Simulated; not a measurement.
# Ga4H4, a composed functional: a self-consistent calculation at fixed positions

Program: an electronic-structure code (development build), plane waves with its own PAW datasets. The cell is a known structure type with other elements put in, at an estimated volume. It was generated, and needn't be a real material.

## Input

Lengths are in Å, energies in eV and positions fractional. Keys for the starting density, mixing and convergence are left out.

```yaml
crystal:
  lattice:
    - [1.538758, 2.665206, 0.0]
    - [-1.538758, 2.665206, 0.0]
    - [0.0, 0.0, 13.305857]
  atoms:
    - { symbol: Ga, position: [0.33333, 0.33334, 0.17] }
    - { symbol: Ga, position: [0.66666, 0.66667, 0.67] }
    - { symbol: Ga, position: [0.33333, 0.33334, 0.33] }
    - { symbol: Ga, position: [0.66667, 0.66667, 0.83] }
    - { symbol: H, position: [0.33333, 0.33334, 0.6] }
    - { symbol: H, position: [0.66666, 0.66667, 0.1] }
    - { symbol: H, position: [0.33333, 0.33334, 0.9] }
    - { symbol: H, position: [0.66667, 0.66667, 0.4] }
kpoints:
  mp_grid: { grid: [7, 7, 2], shift: [0.0, 0.0, 0.0] }
magnetization:
  spin_polarized: false
scf:
  occupations: { method: gaussian, width: 0.0273 }
  lower_state_search: "off"
hamiltonian:
  pseudopotentials: { kind: paw }
  xc: { exchange: { rpbe: 0.13, rpw86: 0.87 }, correlation: lda }
basis:
  ecutwfc: 420
```

## Result

- Free energy: -15440.3056 eV per cell, -1930.0382 eV per atom (its zero depends on the PAW datasets)
- Energy extrapolated to zero smearing: -15440.3037 eV per cell
- Valence electrons: 56
- k-points at the start of the run: 16
- Spin: not polarised

Electrons near each atom are the smooth valence density's integral over a sphere (radii in Å: Ga 1.40, H 0.66). The spheres may overlap, only waves up to 11 Å⁻¹ are summed, and the values aren't ionic charges.

| Atom | Electrons |
|---|---|
| Ga 1 | 12.25 |
| Ga 2 | 12.25 |
| Ga 3 | 12.25 |
| Ga 4 | 12.25 |
| H 5 | 0.63 |
| H 6 | 0.63 |
| H 7 | 0.63 |
| H 8 | 0.63 |

Long-wave Fourier components of the smooth valence density, as its integral over the cell times exp(-iG·r), in electrons:

| h k l | d, Å | Re | Im |
|---|---|---|---|
| 0 0 2 | 6.653 | -24.2 | 0.00 |
| 0 0 4 | 3.326 | -18.5 | 0.00 |
| 0 1 0 | 2.665 | -18.3 | 0.00 |
| 1 1 0 | 2.665 | -18.3 | 0.00 |
| 1 0 0 | 2.665 | -18.3 | 0.00 |
| 1 1 1 | 2.613 | 24.3 | 0.00 |
| 1 1 -1 | 2.613 | -24.3 | 0.00 |
| 0 1 1 | 2.613 | -24.3 | 0.00 |
| 0 1 -1 | 2.613 | 24.3 | 0.00 |
| 1 0 1 | 2.613 | -24.3 | 0.00 |
| 1 0 -1 | 2.613 | 24.3 | 0.00 |
| 0 1 2 | 2.474 | 8.37 | 0.00 |
| 0 1 -2 | 2.474 | 8.37 | 0.00 |
| 1 1 2 | 2.474 | 8.37 | 0.00 |

This state isn't known to be the ground state.
